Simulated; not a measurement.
# LuGe, PBE: a self-consistent calculation at fixed positions

Program: an electronic-structure code (development build), plane waves with its own PAW datasets. The cell is a known structure type with other elements put in, then strained and with its atoms displaced. It was generated, and needn't be a real material.

## Input

Lengths are in Å, energies in eV and positions fractional. Keys for the starting density, mixing and convergence are left out.

```yaml
crystal:
  lattice:
    - [0.075142, 2.759238, 2.792512]
    - [2.770423, 0.039268, 2.828387]
    - [2.714942, 2.739631, 0.09475]
  atoms:
    - { symbol: Lu, position: [0.016182, 0.964462, 0.936531] }
    - { symbol: Ge, position: [0.404852, 0.500634, 0.478429] }
kpoints:
  mp_grid: { grid: [6, 6, 6], shift: [0.5, 0.5, 0.0] }
magnetization:
  spin_polarized: false
scf:
  occupations: { method: fermi_dirac }
  lower_state_search: "off"
hamiltonian:
  pseudopotentials: { kind: paw }
  xc: pbe
basis:
  ecutwfc: 420
```

## Result

- Free energy: -19027.8219 eV per cell, -9513.9109 eV per atom (its zero depends on the PAW datasets)
- Energy extrapolated to zero smearing: -19027.7976 eV per cell
- Valence electrons: 39
- k-points at the start of the run: 108
- Spin: not polarised

Electrons near each atom are the smooth valence density's integral over a sphere (radii in Å: Lu 1.40, Ge 1.40). The spheres may overlap, only waves up to 11 Å⁻¹ are summed, and the values aren't ionic charges.

| Atom | Electrons |
|---|---|
| Lu 1 | 23.15 |
| Ge 2 | 13.30 |

Long-wave Fourier components of the smooth valence density, as its integral over the cell times exp(-iG·r), in electrons:

| h k l | d, Å | Re | Im |
|---|---|---|---|
| 1 1 1 | 3.235 | 8.01 | 2.16 |
| 0 1 0 | 3.174 | 7.28 | 3.98 |
| 1 0 0 | 3.119 | 9.28 | -7.42 |
| 0 0 1 | 3.090 | 6.31 | 5.46 |
| 1 1 0 | 2.760 | 23.8 | 7.16 |
| 1 0 1 | 2.729 | 22.3 | 10.9 |
| 0 1 1 | 2.703 | 22.1 | 10.5 |
| 1 2 1 | 1.979 | 14.5 | 13.2 |
| 2 1 1 | 1.962 | 12.9 | 11.9 |
| 1 1 2 | 1.927 | 11.9 | 14.9 |
| 0 1 -1 | 1.921 | 18.8 | -3.08 |
| 1 -1 0 | 1.914 | 17.1 | 0.15 |
| 1 0 -1 | 1.887 | 16.6 | -2.56 |
| 2 2 1 | 1.693 | 6.74 | 0.12 |

This state isn't known to be the ground state.
